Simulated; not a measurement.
# P4Fe4Se12, a composed functional: a self-consistent calculation at fixed positions

Program: an electronic-structure code (development build), plane waves with its own PAW datasets. The cell is a crystal's, with a point defect. It was generated, and needn't be a real material.

## Input

Lengths are in Å, energies in eV and positions fractional. Keys for the starting density, mixing and convergence are left out.

```yaml
crystal:
  lattice:
    - [9.317113, 5.151497, -0.166183]
    - [-3.292852, 5.475647, 0.212608]
    - [-3.398801, 2.022672, 6.571789]
  atoms:
    - { symbol: P, position: [0.277362, 0.160131, 0.657446] }
    - { symbol: P, position: [0.779005, 0.673079, 0.674488] }
    - { symbol: Fe, position: [0.417605, 0.747424, 0.494717] }
    - { symbol: Se, position: [0.913569, 0.238605, 0.497497] }
    - { symbol: Fe, position: [0.091861, 0.749187, 0.502471] }
    - { symbol: Fe, position: [0.584433, 0.245804, 0.509445] }
    - { symbol: Se, position: [0.287568, 0.785013, 0.746595] }
    - { symbol: Fe, position: [0.785522, 0.270844, 0.737906] }
    - { symbol: Se, position: [0.473118, 0.294358, 0.742433] }
    - { symbol: Se, position: [0.969449, 0.779777, 0.748807] }
    - { symbol: Se, position: [0.112887, 0.327435, 0.732722] }
    - { symbol: Se, position: [0.618026, 0.809743, 0.743797] }
    - { symbol: P, position: [0.221569, 0.325226, 0.32977] }
    - { symbol: P, position: [0.723762, 0.839385, 0.33133] }
    - { symbol: Se, position: [0.208053, 0.714069, 0.236808] }
    - { symbol: Se, position: [0.708919, 0.223014, 0.246137] }
    - { symbol: Se, position: [0.049246, 0.20501, 0.252977] }
    - { symbol: Se, position: [0.545877, 0.731713, 0.226098] }
    - { symbol: Se, position: [0.370383, 0.232065, 0.228658] }
    - { symbol: Se, position: [0.876176, 0.710625, 0.240902] }
kpoints:
  mp_grid: { grid: [2, 3, 3], shift: [0.5, 0.5, 0.5] }
magnetization:
  spin_polarized: false
scf:
  occupations: { method: fermi_dirac }
  lower_state_search: "off"
hamiltonian:
  pseudopotentials: { kind: paw }
  xc: { exchange: r2scan, correlation: pbe }
basis:
  ecutwfc: 500
```

## Result

- Free energy: -86704.4918 eV per cell, -4335.2246 eV per atom (its zero depends on the PAW datasets)
- Energy extrapolated to zero smearing: -86704.4081 eV per cell
- Valence electrons: 276
- k-points at the start of the run: 9
- Spin: not polarised

Electrons near each atom are the smooth valence density's integral over a sphere (radii in Å: P 1.39, Fe 1.40, Se 1.40). The spheres may overlap, only waves up to 11 Å⁻¹ are summed, and the values aren't ionic charges.

| Atom | Electrons |
|---|---|
| P 1 | 5.05 |
| P 2 | 5.04 |
| Fe 3 | 15.21 |
| Se 4 | 15.00 |
| Fe 5 | 15.48 |
| Fe 6 | 15.44 |
| Se 7 | 15.19 |
| Fe 8 | 15.27 |
| Se 9 | 15.08 |
| Se 10 | 15.18 |
| Se 11 | 15.03 |
| Se 12 | 15.12 |
| P 13 | 5.55 |
| P 14 | 5.22 |
| Se 15 | 15.09 |
| Se 16 | 15.13 |
| Se 17 | 15.40 |
| Se 18 | 15.22 |
| Se 19 | 15.15 |
| Se 20 | 15.04 |

Long-wave Fourier components of the smooth valence density, as its integral over the cell times exp(-iG·r), in electrons:

| h k l | d, Å | Re | Im |
|---|---|---|---|
| 1 0 0 | 10.176 | -0.15 | -0.20 |
| 0 0 1 | 6.425 | -64.3 | 0.64 |
| 1 0 -1 | 6.332 | -0.17 | 0.48 |
| 0 1 1 | 5.869 | -1.60 | 2.93 |
| 0 1 0 | 5.563 | -0.34 | 0.79 |
| 1 -1 -1 | 5.444 | 17.8 | 8.00 |
| 1 1 0 | 5.132 | 17.6 | 6.37 |
| 2 0 0 | 5.088 | 15.8 | -7.93 |
| 1 0 1 | 4.832 | -4.46 | -1.18 |
| 1 1 1 | 4.787 | -26.3 | 2.91 |
| 2 0 -1 | 4.715 | -20.2 | -3.02 |
| 1 -1 0 | 4.665 | -24.9 | 3.04 |
| 2 -1 -1 | 4.161 | 4.00 | 2.48 |
| 2 1 0 | 3.986 | 0.23 | 0.64 |

This state isn't known to be the ground state.
